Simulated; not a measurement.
# KAlGeH, BLYP: a self-consistent calculation at fixed positions

Program: an electronic-structure code (development build), plane waves with its own PAW datasets. The cell is a known structure type with other elements put in, then strained and with its atoms displaced. It was generated, and needn't be a real material.

## Input

Lengths are in Å, energies in eV and positions fractional. Keys for the starting density, mixing and convergence are left out.

```yaml
crystal:
  lattice:
    - [2.131661, 3.6985, -0.000654]
    - [-2.133664, 3.699657, -0.000644]
    - [-1.2e-05, -0.0009, 5.133471]
  atoms:
    - { symbol: K, position: [0.962595, 0.042714, 0.991063] }
    - { symbol: Al, position: [0.662431, 0.669967, 0.533796] }
    - { symbol: Ge, position: [0.360051, 0.326803, 0.470172] }
    - { symbol: H, position: [0.699717, 0.653671, 0.873626] }
kpoints:
  mp_grid: { grid: [5, 5, 4], shift: [0.0, 0.0, 0.5] }
magnetization:
  spin_polarized: false
scf:
  occupations: { method: fermi_dirac }
  lower_state_search: "off"
hamiltonian:
  pseudopotentials: { kind: paw }
  xc: blyp
basis:
  ecutwfc: 420
```

## Result

- Free energy: -6405.4309 eV per cell, -1601.3577 eV per atom (its zero depends on the PAW datasets)
- Energy extrapolated to zero smearing: -6405.3817 eV per cell
- Valence electrons: 27
- k-points at the start of the run: 50
- Spin: not polarised

Electrons near each atom are the smooth valence density's integral over a sphere (radii in Å: K 1.40, Al 1.40, Ge 1.40, H 0.66). The spheres may overlap, only waves up to 11 Å⁻¹ are summed, and the values aren't ionic charges.

| Atom | Electrons |
|---|---|
| K 1 | 7.89 |
| Al 2 | 2.27 |
| Ge 3 | 13.10 |
| H 4 | 0.68 |

Long-wave Fourier components of the smooth valence density, as its integral over the cell times exp(-iG·r), in electrons:

| h k l | d, Å | Re | Im |
|---|---|---|---|
| 0 0 1 | 5.133 | -5.93 | -0.84 |
| 1 1 0 | 3.699 | 0.72 | 8.25 |
| 0 1 0 | 3.696 | -0.29 | -9.59 |
| 1 0 0 | 3.694 | -1.93 | -5.29 |
| 1 1 -1 | 3.002 | 6.44 | -9.57 |
| 1 1 1 | 3.001 | 10.9 | -8.41 |
| 0 1 -1 | 3.000 | 11.3 | 6.42 |
| 0 1 1 | 2.999 | 7.15 | 7.88 |
| 1 0 -1 | 2.999 | 13.2 | 7.45 |
| 1 0 1 | 2.998 | 9.01 | 9.78 |
| 0 0 2 | 2.567 | 12.7 | 4.39 |
| 1 2 0 | 2.135 | 11.1 | -1.65 |
| 2 1 0 | 2.134 | 10.9 | -1.71 |
| 1 -1 0 | 2.133 | 10.8 | -0.14 |

This state isn't known to be the ground state.
